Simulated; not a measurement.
# Cd2Sm4Se8, PBEsol: a self-consistent calculation at fixed positions

Program: an electronic-structure code (development build), plane waves with its own PAW datasets. The cell is a slab in vacuum. It was generated, and needn't be a real material.

## Input

Lengths are in Å, energies in eV and positions fractional. Keys for the starting density, mixing and convergence are left out.

```yaml
crystal:
  lattice:
    - [8.566582, 0.0, 0.0]
    - [4.266024, 7.42208, 0.0]
    - [0.0, 0.0, 22.36745597]
  atoms:
    - { symbol: Cd, position: [0.072517, 0.092077, 0.4237284] }
    - { symbol: Cd, position: [0.419669, 0.42521, 0.50377615] }
    - { symbol: Sm, position: [0.922239, 0.924845, 0.61724573] }
    - { symbol: Sm, position: [0.919369, 0.42742, 0.6199836] }
    - { symbol: Sm, position: [0.415181, 0.928072, 0.61562437] }
    - { symbol: Sm, position: [0.741293, 0.75584, 0.46187962] }
    - { symbol: Se, position: [0.594875, 0.585605, 0.53819938] }
    - { symbol: Se, position: [0.917419, 0.417152, 0.38522356] }
    - { symbol: Se, position: [0.071797, 0.604293, 0.54070327] }
    - { symbol: Se, position: [0.085349, 0.084059, 0.54074089] }
    - { symbol: Se, position: [0.588164, 0.082147, 0.54603984] }
    - { symbol: Se, position: [0.916157, 0.918864, 0.38630246] }
    - { symbol: Se, position: [0.41778, 0.427211, 0.3800164] }
    - { symbol: Se, position: [0.418733, 0.916089, 0.38393098] }
kpoints:
  mp_grid: { grid: [3, 3, 1], shift: [0.5, 0.5, 0.0] }
magnetization:
  spin_polarized: false
scf:
  occupations: { method: fermi_dirac, width: 0.0225 }
  lower_state_search: "off"
hamiltonian:
  pseudopotentials: { kind: paw }
  xc: pbesol
efield:
  axis: 3
  dipole_correction: true
basis:
  ecutwfc: 420
```

## Result

- Free energy: -92325.2560 eV per cell, -6594.6611 eV per atom (its zero depends on the PAW datasets)
- Energy extrapolated to zero smearing: -92324.9818 eV per cell
- Valence electrons: 232
- k-points at the start of the run: 5
- Spin: not polarised

Electrons near each atom are the smooth valence density's integral over a sphere (radii in Å: Cd 1.40, Sm 1.40, Se 1.40). The spheres may overlap, only waves up to 11 Å⁻¹ are summed, and the values aren't ionic charges.

| Atom | Electrons |
|---|---|
| Cd 1 | 18.78 |
| Cd 2 | 18.66 |
| Sm 3 | 13.64 |
| Sm 4 | 13.62 |
| Sm 5 | 13.64 |
| Sm 6 | 13.57 |
| Se 7 | 15.02 |
| Se 8 | 14.76 |
| Se 9 | 14.99 |
| Se 10 | 15.00 |
| Se 11 | 15.01 |
| Se 12 | 14.76 |
| Se 13 | 14.54 |
| Se 14 | 14.73 |

Long-wave Fourier components of the smooth valence density, as its integral over the cell times exp(-iG·r), in electrons:

| h k l | d, Å | Re | Im |
|---|---|---|---|
| 0 0 1 | 22.367 | -196 | -6.84 |
| 0 0 2 | 11.184 | 109 | 7.75 |
| 0 0 3 | 7.456 | -14.3 | 1.11 |
| 1 0 0 | 7.427 | 13.3 | 5.55 |
| 0 1 0 | 7.422 | 12.9 | 4.52 |
| 1 1 0 | 7.412 | -1.40 | -13.2 |
| 1 0 1 | 7.049 | -13.6 | -2.87 |
| 1 0 -1 | 7.049 | -3.09 | -5.66 |
| 0 1 1 | 7.044 | -13.1 | -1.64 |
| 0 1 -1 | 7.044 | -3.19 | -5.55 |
| 1 1 1 | 7.036 | -0.54 | 1.36 |
| 1 1 -1 | 7.036 | 0.81 | 15.4 |
| 1 0 2 | 6.187 | 2.90 | 2.36 |
| 1 0 -2 | 6.187 | -11.0 | 0.03 |

This state isn't known to be the ground state.
